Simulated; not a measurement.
# K4P4Na2In2, a composed functional: a self-consistent calculation at fixed positions

Program: an electronic-structure code (development build), plane waves with its own PAW datasets. The cell matches entry 8104515 of the Crystallography Open Database, at 1.049 times its volume per atom.

## Input

Lengths are in Å, energies in eV and positions fractional. Keys for the starting density, mixing and convergence are left out.

```yaml
crystal:
  lattice:
    - [0.0, 0.0, 6.733417]
    - [6.755364, 0.0, 0.0]
    - [3.377682, 7.567309, -3.366709]
  atoms:
    - { symbol: K, position: [0.82266, 0.41528, 0.64532] }
    - { symbol: K, position: [0.17734, 0.58472, 0.35468] }
    - { symbol: K, position: [0.67734, 0.0606, 0.35468] }
    - { symbol: K, position: [0.32266, 0.9394, 0.64532] }
    - { symbol: P, position: [0.59868, 0.6155, 0.19736] }
    - { symbol: P, position: [0.40132, 0.3845, 0.80264] }
    - { symbol: P, position: [0.90132, 0.81286, 0.80264] }
    - { symbol: P, position: [0.09868, 0.18714, 0.19736] }
    - { symbol: Na, position: [0.25, 0.0, 0.0] }
    - { symbol: Na, position: [0.75, 0.0, 0.0] }
    - { symbol: In, position: [0.75, 0.5, 0.0] }
    - { symbol: In, position: [0.25, 0.5, 0.0] }
kpoints:
  mp_grid: { grid: [3, 3, 3], shift: [0.0, 0.0, 0.0] }
magnetization:
  spin_polarized: false
scf:
  occupations: { method: fermi_dirac }
  lower_state_search: "off"
hamiltonian:
  pseudopotentials: { kind: paw }
  xc:
    exchange: { pbe: { weight: 1.0, kappa: 0.769, mu: 0.1151 } }
    correlation: pbe
basis:
  ecutwfc: 420
```

## Result

- Free energy: -22951.9349 eV per cell, -1912.6612 eV per atom (its zero depends on the PAW datasets)
- Energy extrapolated to zero smearing: -22951.9332 eV per cell
- Valence electrons: 100
- k-points at the start of the run: 8
- Spin: not polarised

Electrons near each atom are the smooth valence density's integral over a sphere (radii in Å: K 1.40, P 1.39, Na 1.40, In 1.40). The spheres may overlap, only waves up to 11 Å⁻¹ are summed, and the values aren't ionic charges.

| Atom | Electrons |
|---|---|
| K 1 | 7.83 |
| K 2 | 7.83 |
| K 3 | 7.83 |
| K 4 | 7.83 |
| P 5 | 4.32 |
| P 6 | 4.32 |
| P 7 | 4.32 |
| P 8 | 4.32 |
| Na 9 | 8.32 |
| Na 10 | 8.32 |
| In 11 | 11.47 |
| In 12 | 11.47 |

Long-wave Fourier components of the smooth valence density, as its integral over the cell times exp(-iG·r), in electrons:

| h k l | d, Å | Re | Im |
|---|---|---|---|
| 0 0 1 | 7.567 | 26.6 | 0.00 |
| 0 1 0 | 6.169 | -8.01 | 0.00 |
| 0 1 1 | 6.169 | -8.01 | 0.00 |
| 0 1 2 | 4.042 | -4.66 | 0.00 |
| 0 1 -1 | 4.042 | -4.66 | 0.00 |
| 1 1 1 | 4.035 | 8.61 | 0.00 |
| 1 1 -1 | 4.035 | -8.61 | 0.00 |
| 1 -1 0 | 4.035 | -8.61 | 0.00 |
| 1 -1 -2 | 4.035 | 8.61 | 0.00 |
| 0 0 2 | 3.784 | 17.5 | 0.00 |
| 0 2 1 | 3.378 | 0.37 | 0.00 |
| 2 0 -1 | 3.367 | 1.05 | 0.00 |
| 0 2 0 | 3.084 | 39.1 | 0.00 |
| 0 2 2 | 3.084 | 39.1 | 0.00 |

This state isn't known to be the ground state.
